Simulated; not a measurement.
# Pb2I2F2, r2SCAN: a self-consistent calculation at fixed positions

Program: an electronic-structure code (development build), plane waves with its own PAW datasets. The cell is disordered. It was generated, and needn't be a real material.

## Input

Lengths are in Å, energies in eV and positions fractional. Keys for the starting density, mixing and convergence are left out.

```yaml
crystal:
  lattice:
    - [6.592915, 0.515733, -0.30708]
    - [-0.074357, 5.509536, -1.60948]
    - [-0.702376, 0.124915, 4.401869]
  atoms:
    - { symbol: Pb, position: [0.42059, 0.148893, 0.519909] }
    - { symbol: Pb, position: [0.236026, 0.748702, 0.837188] }
    - { symbol: I, position: [0.839379, 0.27024, 0.082879] }
    - { symbol: I, position: [0.723156, 0.686877, 0.681945] }
    - { symbol: F, position: [0.941007, 0.961858, 0.457721] }
    - { symbol: F, position: [0.226866, 0.329622, 0.021316] }
kpoints:
  mp_grid: { grid: [3, 3, 4], shift: [0.0, 0.5, 0.0] }
magnetization:
  spin_polarized: false
scf:
  occupations: { method: fermi_dirac }
  lower_state_search: "off"
hamiltonian:
  pseudopotentials: { kind: paw }
  xc: r2scan
basis:
  ecutwfc: 500
```

## Result

- Free energy: -40515.5720 eV per cell, -6752.5953 eV per atom (its zero depends on the PAW datasets)
- Energy extrapolated to zero smearing: -40515.5117 eV per cell
- Valence electrons: 76
- k-points at the start of the run: 19
- Spin: not polarised

Electrons near each atom are the smooth valence density's integral over a sphere (radii in Å: Pb 1.40, I 1.40, F 0.96). The spheres may overlap, only waves up to 11 Å⁻¹ are summed, and the values aren't ionic charges.

| Atom | Electrons |
|---|---|
| Pb 1 | 11.77 |
| Pb 2 | 11.75 |
| I 3 | 14.98 |
| I 4 | 15.00 |
| F 5 | 6.63 |
| F 6 | 6.65 |

Long-wave Fourier components of the smooth valence density, as its integral over the cell times exp(-iG·r), in electrons:

| h k l | d, Å | Re | Im |
|---|---|---|---|
| 1 0 0 | 6.484 | 3.39 | 5.86 |
| 0 1 0 | 5.559 | 2.47 | -3.09 |
| 1 1 0 | 4.277 | -0.71 | -4.15 |
| 0 0 1 | 4.243 | 1.34 | 12.3 |
| 1 -1 0 | 4.166 | 1.22 | -3.23 |
| 1 0 -1 | 3.903 | 7.90 | 2.51 |
| 0 1 -1 | 3.843 | 9.77 | -5.66 |
| 1 1 -1 | 3.620 | 11.9 | -0.82 |
| 1 0 1 | 3.279 | 10.7 | -10.8 |
| 2 0 0 | 3.242 | -19.5 | 13.7 |
| 1 -1 1 | 3.062 | -9.85 | 19.5 |
| 0 1 1 | 3.041 | -31.3 | -12.4 |
| 1 -1 -1 | 2.890 | -21.2 | 8.86 |
| 2 0 -1 | 2.848 | -24.5 | 9.18 |

This state isn't known to be the ground state.
